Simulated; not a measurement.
# Se6Cl6TlAg, a composed functional: a self-consistent calculation at fixed positions

Program: an electronic-structure code (development build), plane waves with its own PAW datasets. The cell is a crystal's, with a point defect. It was generated, and needn't be a real material.

## Input

Lengths are in Å, energies in eV and positions fractional. Keys for the starting density, mixing and convergence are left out.

```yaml
crystal:
  lattice:
    - [7.987306, 0.115742, 0.008118]
    - [0.05961, 4.130679, 0.028676]
    - [-2.719475, 0.035819, 10.928957]
  atoms:
    - { symbol: Se, position: [0.012248, 0.234702, 0.1473] }
    - { symbol: Se, position: [0.931682, 0.739482, 0.861864] }
    - { symbol: Se, position: [0.195844, 0.255538, 0.658834] }
    - { symbol: Se, position: [0.806968, 0.808052, 0.322359] }
    - { symbol: Cl, position: [0.590355, 0.258362, 0.91318] }
    - { symbol: Cl, position: [0.40356, 0.739917, 0.079663] }
    - { symbol: Tl, position: [0.045072, 0.231916, 0.409915] }
    - { symbol: Ag, position: [0.960661, 0.773164, 0.579183] }
    - { symbol: Se, position: [0.722294, 0.259021, 0.58821] }
    - { symbol: Se, position: [0.26988, 0.75734, 0.425322] }
    - { symbol: Cl, position: [0.542041, 0.282338, 0.358118] }
    - { symbol: Cl, position: [0.428695, 0.770605, 0.696593] }
    - { symbol: Cl, position: [0.173051, 0.246013, 0.939859] }
    - { symbol: Cl, position: [0.822741, 0.747088, 0.080606] }
kpoints:
  mp_grid: { grid: [3, 4, 2], shift: [0.5, 0.0, 0.0] }
magnetization:
  spin_polarized: false
scf:
  occupations: { method: fermi_dirac }
  lower_state_search: "off"
hamiltonian:
  pseudopotentials: { kind: paw }
  xc:
    exchange: { pbe: { weight: 1.0, kappa: 0.483, mu: 0.2093 } }
    correlation: { pbe: { weight: 1.0, beta: 0.0404 } }
basis:
  ecutwfc: 420
```

## Result

- Free energy: -58268.3246 eV per cell, -4162.0232 eV per atom (its zero depends on the PAW datasets)
- Energy extrapolated to zero smearing: -58268.0429 eV per cell
- Valence electrons: 170
- k-points at the start of the run: 14
- Spin: not polarised

Electrons near each atom are the smooth valence density's integral over a sphere (radii in Å: Se 1.40, Cl 1.28, Tl 1.40, Ag 1.40). The spheres may overlap, only waves up to 11 Å⁻¹ are summed, and the values aren't ionic charges.

| Atom | Electrons |
|---|---|
| Se 1 | 14.62 |
| Se 2 | 14.45 |
| Se 3 | 14.67 |
| Se 4 | 14.75 |
| Cl 5 | 5.96 |
| Cl 6 | 5.96 |
| Tl 7 | 11.38 |
| Ag 8 | 17.97 |
| Se 9 | 14.59 |
| Se 10 | 14.75 |
| Cl 11 | 5.98 |
| Cl 12 | 6.00 |
| Cl 13 | 5.91 |
| Cl 14 | 6.00 |

Long-wave Fourier components of the smooth valence density, as its integral over the cell times exp(-iG·r), in electrons:

| h k l | d, Å | Re | Im |
|---|---|---|---|
| 0 0 1 | 10.931 | -32.0 | 2.48 |
| 1 0 0 | 7.750 | 45.5 | 4.67 |
| 1 0 -1 | 7.191 | -11.7 | 5.13 |
| 1 0 1 | 5.707 | -0.77 | 2.30 |
| 0 0 2 | 5.465 | 14.6 | -5.57 |
| 1 0 -2 | 5.079 | 3.79 | 3.57 |
| 0 1 0 | 4.129 | 6.69 | 5.30 |
| 1 0 2 | 4.033 | 2.38 | -10.8 |
| 2 0 -1 | 3.965 | 14.6 | 5.87 |
| 0 1 1 | 3.880 | -1.31 | -7.51 |
| 2 0 0 | 3.875 | 2.90 | 10.2 |
| 0 1 -1 | 3.845 | -7.03 | 1.85 |
| 1 1 0 | 3.693 | -3.95 | 7.76 |
| 1 0 -3 | 3.653 | 12.5 | -15.2 |

This state isn't known to be the ground state.
